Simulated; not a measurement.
# Pd4Be4, PBE: a self-consistent calculation at fixed positions

Program: an electronic-structure code (development build), plane waves with its own PAW datasets. The cell is a known structure type with other elements put in, at an estimated volume. It was generated, and needn't be a real material.

## Input

Lengths are in Å, energies in eV and positions fractional. Keys for the starting density, mixing and convergence are left out.

```yaml
crystal:
  lattice:
    - [4.396623, 0.0, 0.0]
    - [0.0, 4.396623, 0.0]
    - [0.0, 0.0, 4.396623]
  atoms:
    - { symbol: Pd, position: [0.15, 0.15, 0.15] }
    - { symbol: Pd, position: [0.35, 0.85, 0.65] }
    - { symbol: Pd, position: [0.65, 0.35, 0.85] }
    - { symbol: Pd, position: [0.85, 0.65, 0.35] }
    - { symbol: Be, position: [0.844, 0.844, 0.844] }
    - { symbol: Be, position: [0.656, 0.156, 0.344] }
    - { symbol: Be, position: [0.344, 0.656, 0.156] }
    - { symbol: Be, position: [0.156, 0.344, 0.656] }
kpoints:
  mp_grid: { grid: [4, 4, 4], shift: [0.0, 0.0, 0.0] }
magnetization:
  spin_polarized: false
scf:
  occupations: { method: fermi_dirac }
  lower_state_search: "off"
hamiltonian:
  pseudopotentials: { kind: paw }
  xc: pbe
basis:
  ecutwfc: 420
```

## Result

- Free energy: -28265.6879 eV per cell, -3533.2110 eV per atom (its zero depends on the PAW datasets)
- Energy extrapolated to zero smearing: -28265.6446 eV per cell
- Valence electrons: 80
- k-points at the start of the run: 11
- Spin: not polarised

Electrons near each atom are the smooth valence density's integral over a sphere (radii in Å: Pd 1.40, Be 1.31). The spheres may overlap, only waves up to 11 Å⁻¹ are summed, and the values aren't ionic charges.

| Atom | Electrons |
|---|---|
| Pd 1 | 17.76 |
| Pd 2 | 17.76 |
| Pd 3 | 17.76 |
| Pd 4 | 17.76 |
| Be 5 | 2.42 |
| Be 6 | 2.42 |
| Be 7 | 2.42 |
| Be 8 | 2.42 |

Long-wave Fourier components of the smooth valence density, as the integral over the cell of the density times exp(-iG·r), in electrons:

| h k l | d, Å | Re | Im |
|---|---|---|---|
| 0 1 1 | 3.109 | 0.00 | -21.6 |
| 0 1 -1 | 3.109 | 0.00 | -21.6 |
| 1 0 1 | 3.109 | 0.00 | -21.6 |
| 1 0 -1 | 3.109 | 0.00 | 21.6 |
| 1 1 0 | 3.109 | 0.00 | -21.6 |
| 1 -1 0 | 3.109 | 0.00 | -21.6 |
| 1 1 1 | 2.538 | 8.33 | 20.3 |
| 1 1 -1 | 2.538 | 8.33 | -20.3 |
| 1 -1 1 | 2.538 | 8.33 | -20.3 |
| 1 -1 -1 | 2.538 | 8.33 | 20.3 |
| 0 0 2 | 2.198 | -10.6 | 0.00 |
| 0 2 0 | 2.198 | -10.6 | 0.00 |
| 2 0 0 | 2.198 | -10.6 | 0.00 |
| 0 1 2 | 1.966 | 0.00 | -16.0 |

This state isn't known to be the ground state.
